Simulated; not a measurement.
# S4Sb4I4, PBE: a self-consistent calculation at fixed positions

Program: an electronic-structure code (development build), plane waves with its own PAW datasets. The cell is strained, with displaced atoms. It was generated, and needn't be a real material.

## Input

Lengths are in Å, energies in eV and positions fractional. Keys for the starting density, mixing and convergence are left out.

```yaml
crystal:
  lattice:
    - [8.454878, -0.028318, -0.06387]
    - [-0.033669, 10.157894, 0.105118]
    - [-0.030736, 0.042545, 4.191727]
  atoms:
    - { symbol: S, position: [0.860438, 0.053668, 0.229483] }
    - { symbol: S, position: [0.149856, 0.962153, 0.70858] }
    - { symbol: S, position: [0.351285, 0.447518, 0.255159] }
    - { symbol: S, position: [0.680716, 0.565949, 0.719594] }
    - { symbol: Sb, position: [0.125394, 0.120674, 0.210112] }
    - { symbol: Sb, position: [0.84032, 0.894746, 0.754636] }
    - { symbol: Sb, position: [0.583924, 0.369305, 0.273146] }
    - { symbol: Sb, position: [0.358657, 0.637494, 0.728705] }
    - { symbol: I, position: [0.513993, 0.815011, 0.226329] }
    - { symbol: I, position: [0.49195, 0.175406, 0.755868] }
    - { symbol: I, position: [0.027528, 0.673679, 0.23445] }
    - { symbol: I, position: [0.013688, 0.308255, 0.756087] }
kpoints:
  mp_grid: { grid: [2, 2, 4], shift: [0.0, 0.5, 0.0] }
magnetization:
  spin_polarized: false
scf:
  occupations: { method: fermi_dirac }
  lower_state_search: "off"
hamiltonian:
  pseudopotentials: { kind: paw }
  xc: pbe
basis:
  ecutwfc: 420
```

## Result

- Free energy: -59598.8556 eV per cell, -4966.5713 eV per atom (its zero depends on the PAW datasets)
- Energy extrapolated to zero smearing: -59598.8516 eV per cell
- Valence electrons: 152
- k-points at the start of the run: 8
- Spin: not polarised

Electrons near each atom are the smooth valence density's integral over a sphere (radii in Å: S 1.32, Sb 1.40, I 1.40). The spheres may overlap, only waves up to 11 Å⁻¹ are summed, and the values aren't ionic charges.

| Atom | Electrons |
|---|---|
| S 1 | 5.39 |
| S 2 | 5.24 |
| S 3 | 5.52 |
| S 4 | 5.07 |
| Sb 5 | 13.07 |
| Sb 6 | 12.80 |
| Sb 7 | 13.18 |
| Sb 8 | 12.74 |
| I 9 | 15.06 |
| I 10 | 15.09 |
| I 11 | 15.02 |
| I 12 | 15.10 |

Long-wave Fourier components of the smooth valence density, as its integral over the cell times exp(-iG·r), in electrons:

| h k l | d, Å | Re | Im |
|---|---|---|---|
| 0 1 0 | 10.156 | 3.27 | -1.08 |
| 1 0 0 | 8.454 | -2.45 | -5.01 |
| 1 -1 0 | 6.518 | 13.3 | 6.44 |
| 1 1 0 | 6.477 | 8.63 | 3.57 |
| 0 2 0 | 5.078 | -21.0 | -4.74 |
| 1 -2 0 | 4.366 | 29.5 | 10.2 |
| 1 2 0 | 4.341 | -21.0 | -2.24 |
| 2 0 0 | 4.227 | 42.6 | -6.65 |
| 0 0 1 | 4.191 | 2.71 | 0.29 |
| 2 -1 0 | 3.912 | 14.9 | 10.6 |
| 0 1 1 | 3.902 | 15.1 | 3.09 |
| 2 1 0 | 3.894 | -22.0 | -8.38 |
| 0 1 -1 | 3.846 | -5.95 | -3.67 |
| 1 0 -1 | 3.777 | 6.25 | -2.13 |

This state isn't known to be the ground state.
